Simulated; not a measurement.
# Rh3Th, a composed functional: a self-consistent calculation at fixed positions

Program: an electronic-structure code (development build), plane waves with its own PAW datasets. The cell matches entry 1522560 of the Crystallography Open Database, at 0.968 times its volume per atom.

## Input

Lengths are in Å, energies in eV and positions fractional. Keys for the starting density, mixing and convergence are left out.

```yaml
crystal:
  lattice:
    - [4.10120924, 0.0, 0.0]
    - [0.0, 4.10120924, 0.0]
    - [0.0, 0.0, 4.10120924]
  atoms:
    - { symbol: Rh, position: [0.0, 0.5, 0.5] }
    - { symbol: Rh, position: [0.5, 0.0, 0.5] }
    - { symbol: Rh, position: [0.5, 0.5, 0.0] }
    - { symbol: Th, position: [0.0, 0.0, 0.0] }
kpoints:
  mp_grid: { grid: [3, 3, 3], shift: [0, 0, 0] }
magnetization:
  spin_polarized: false
scf:
  occupations: { method: fermi_dirac, width: 0.053 }
hamiltonian:
  pseudopotentials: { kind: paw }
  xc: { exchange: pbe, correlation: pbe, exx: { coeff: 0.172 } }
basis:
  ecutwfc: 420
```

## Result

The hybrid ran on the mesh above. Its free energy and density were then corrected to a 5×5×5 mesh, by adding the change that a PBE run showed between the two meshes.

- Free energy: -32447.2092 eV per cell, -8111.8023 eV per atom (its zero depends on the PAW datasets)
- Valence electrons: 63
- k-points at the start of the run: 4
- Spin: not polarised

Electrons near each atom are the smooth valence density's integral over a sphere (radii in Å: Rh 1.40, Th 1.40). The spheres may overlap, only waves up to 11 Å⁻¹ are summed, and the values aren't ionic charges.

| Atom | Electrons |
|---|---|
| Rh 1 | 16.37 |
| Rh 2 | 16.37 |
| Rh 3 | 16.37 |
| Th 4 | 8.78 |

Long-wave Fourier components of the smooth valence density, as its integral over the cell times exp(-iG·r), in electrons:

| h k l | d, Å | Re | Im |
|---|---|---|---|
| 0 0 1 | 4.101 | -6.84 | 0.00 |
| 0 1 0 | 4.101 | -6.84 | 0.00 |
| 1 0 0 | 4.101 | -6.84 | 0.00 |
| 0 1 1 | 2.900 | -6.88 | 0.00 |
| 0 1 -1 | 2.900 | -6.88 | 0.00 |
| 1 0 1 | 2.900 | -6.88 | 0.00 |
| 1 0 -1 | 2.900 | -6.88 | 0.00 |
| 1 1 0 | 2.900 | -6.88 | 0.00 |
| 1 -1 0 | 2.900 | -6.88 | 0.00 |
| 1 1 1 | 2.368 | 27.3 | 0.00 |
| 1 1 -1 | 2.368 | 27.3 | 0.00 |
| 1 -1 1 | 2.368 | 27.3 | 0.00 |
| 1 -1 -1 | 2.368 | 27.3 | 0.00 |
| 0 0 2 | 2.051 | 21.9 | 0.00 |

This state isn't known to be the ground state.
